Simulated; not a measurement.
# Tb4Mn4Si4, PBE: a self-consistent calculation at fixed positions

Program: an electronic-structure code (development build), plane waves with its own PAW datasets. The cell matches entry 1521204 of the Crystallography Open Database, at 1.034 times its volume per atom.

## Input

Lengths are in Å, energies in eV and positions fractional. Keys for the starting density, mixing and convergence are left out.

```yaml
crystal:
  lattice:
    - [7.071335, 0.0, 0.0]
    - [0.0, 4.132362, 0.0]
    - [0.0, 0.0, 8.064477]
  atoms:
    - { symbol: Tb, position: [0.0194, 0.25, 0.6809] }
    - { symbol: Tb, position: [0.4806, 0.75, 0.1809] }
    - { symbol: Tb, position: [0.5194, 0.25, 0.8191] }
    - { symbol: Tb, position: [0.9806, 0.75, 0.3191] }
    - { symbol: Mn, position: [0.1421, 0.25, 0.0589] }
    - { symbol: Mn, position: [0.3579, 0.75, 0.5589] }
    - { symbol: Mn, position: [0.6421, 0.25, 0.4411] }
    - { symbol: Mn, position: [0.8579, 0.75, 0.9411] }
    - { symbol: Si, position: [0.2775, 0.25, 0.3826] }
    - { symbol: Si, position: [0.2225, 0.75, 0.8826] }
    - { symbol: Si, position: [0.7775, 0.25, 0.1174] }
    - { symbol: Si, position: [0.7225, 0.75, 0.6174] }
kpoints:
  mp_grid: { grid: [3, 4, 3], shift: [0.0, 0.5, 0.5] }
magnetization:
  spin_polarized: false
scf:
  occupations: { method: fermi_dirac }
  lower_state_search: "off"
hamiltonian:
  pseudopotentials: { kind: paw }
  xc: pbe
basis:
  ecutwfc: 420
```

## Result

- Free energy: -57895.9182 eV per cell, -4824.6599 eV per atom (its zero depends on the PAW datasets)
- Energy extrapolated to zero smearing: -57894.1520 eV per cell
- Valence electrons: 152
- k-points at the start of the run: 8
- Spin: not polarised

Electrons near each atom are the smooth valence density's integral over a sphere (radii in Å: Tb 1.40, Mn 1.40, Si 1.40). The spheres may overlap, only waves up to 11 Å⁻¹ are summed, and the values aren't ionic charges.

| Atom | Electrons |
|---|---|
| Tb 1 | 16.89 |
| Tb 2 | 16.89 |
| Tb 3 | 16.89 |
| Tb 4 | 16.89 |
| Mn 5 | 14.33 |
| Mn 6 | 14.33 |
| Mn 7 | 14.33 |
| Mn 8 | 14.33 |
| Si 9 | 3.36 |
| Si 10 | 3.36 |
| Si 11 | 3.36 |
| Si 12 | 3.36 |

Long-wave Fourier components of the smooth valence density, as its integral over the cell times exp(-iG·r), in electrons:

| h k l | d, Å | Re | Im |
|---|---|---|---|
| 1 0 1 | 5.317 | 5.88 | 0.00 |
| 1 0 -1 | 5.317 | 5.88 | 0.00 |
| 0 0 2 | 4.032 | 0.22 | 0.00 |
| 0 1 1 | 3.678 | 26.9 | 0.00 |
| 0 1 -1 | 3.678 | -26.9 | 0.00 |
| 2 0 0 | 3.536 | 34.7 | 0.00 |
| 1 0 2 | 3.503 | -22.4 | 0.00 |
| 1 0 -2 | 3.503 | 22.4 | 0.00 |
| 1 1 1 | 3.263 | -25.3 | 0.00 |
| 1 1 -1 | 3.263 | -25.3 | 0.00 |
| 1 -1 1 | 3.263 | 25.3 | 0.00 |
| 1 -1 -1 | 3.263 | 25.3 | 0.00 |
| 2 0 1 | 3.238 | -3.30 | 0.00 |
| 2 0 -1 | 3.238 | 3.30 | 0.00 |

This state isn't known to be the ground state.
